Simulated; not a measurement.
# Ce4Rh2Se6, r2SCAN: a self-consistent calculation at fixed positions

Program: an electronic-structure code (development build), plane waves with its own PAW datasets. The cell is a known structure type with other elements put in, at an estimated volume. It was generated, and needn't be a real material.

## Input

Lengths are in Å, energies in eV and positions fractional. Keys for the starting density, mixing and convergence are left out.

```yaml
crystal:
  lattice:
    - [7.240646, 0.0, 0.0]
    - [3.620323, -6.278711, 0.0]
    - [2.446533, 0.0, -7.182543]
  atoms:
    - { symbol: Ce, position: [0.0, 0.0, 0.0] }
    - { symbol: Ce, position: [0.1571, 0.6858, 0.5] }
    - { symbol: Ce, position: [0.8429, 0.3142, 0.5] }
    - { symbol: Rh, position: [0.66845, 0.6631, 0.0] }
    - { symbol: Rh, position: [0.33155, 0.3369, 0.0] }
    - { symbol: Ce, position: [0.5, 0.0, 0.5] }
    - { symbol: Se, position: [0.92427, 0.6392, 0.22441] }
    - { symbol: Se, position: [0.43653, 0.6392, 0.77559] }
    - { symbol: Se, position: [0.07573, 0.3608, 0.77559] }
    - { symbol: Se, position: [0.56347, 0.3608, 0.22441] }
    - { symbol: Se, position: [0.28513, 0.0, 0.22275] }
    - { symbol: Se, position: [0.71487, 0.0, 0.77725] }
kpoints:
  mp_grid: { grid: [3, 3, 3], shift: [0.0, 0.0, 0.0] }
magnetization:
  spin_polarized: false
scf:
  occupations: { method: fermi_dirac }
  lower_state_search: standard
hamiltonian:
  pseudopotentials: { kind: paw }
  xc: r2scan
basis:
  ecutwfc: 500
```

## Result

- Free energy: -72072.2062 eV per cell, -6006.0172 eV per atom (its zero depends on the PAW datasets)
- Energy extrapolated to zero smearing: -72071.6196 eV per cell
- Valence electrons: 178
- k-points at the start of the run: 10
- Spin: not polarised

Electrons near each atom are the smooth valence density's integral over a sphere (radii in Å: Ce 1.40, Rh 1.40, Se 1.40). The spheres may overlap, only waves up to 11 Å⁻¹ are summed, and the values aren't ionic charges.

| Atom | Electrons |
|---|---|
| Ce 1 | 9.22 |
| Ce 2 | 9.23 |
| Ce 3 | 9.23 |
| Rh 4 | 15.84 |
| Rh 5 | 15.84 |
| Ce 6 | 9.23 |
| Se 7 | 15.04 |
| Se 8 | 15.04 |
| Se 9 | 15.04 |
| Se 10 | 15.04 |
| Se 11 | 15.08 |
| Se 12 | 15.08 |

Long-wave Fourier components of the smooth valence density, as its integral over the cell times exp(-iG·r), in electrons:

| h k l | d, Å | Re | Im |
|---|---|---|---|
| 0 0 1 | 7.183 | 26.1 | 0.00 |
| 0 1 0 | 6.279 | -12.7 | 0.00 |
| 1 0 0 | 6.016 | -12.0 | 0.00 |
| 1 1 0 | 6.016 | -12.0 | 0.00 |
| 1 0 1 | 5.430 | -11.5 | 0.00 |
| 1 1 1 | 5.430 | -11.5 | 0.00 |
| 0 1 1 | 4.727 | -9.47 | 0.00 |
| 0 1 -1 | 4.727 | -9.47 | 0.00 |
| 1 0 -1 | 4.079 | -4.72 | 0.00 |
| 1 1 -1 | 4.079 | -4.72 | 0.00 |
| 0 0 2 | 3.591 | -21.0 | 0.00 |
| 2 1 1 | 3.573 | 7.84 | 0.00 |
| 1 2 0 | 3.572 | 9.46 | 0.00 |
| 1 -1 0 | 3.572 | 9.46 | 0.00 |

This state isn't known to be the ground state.
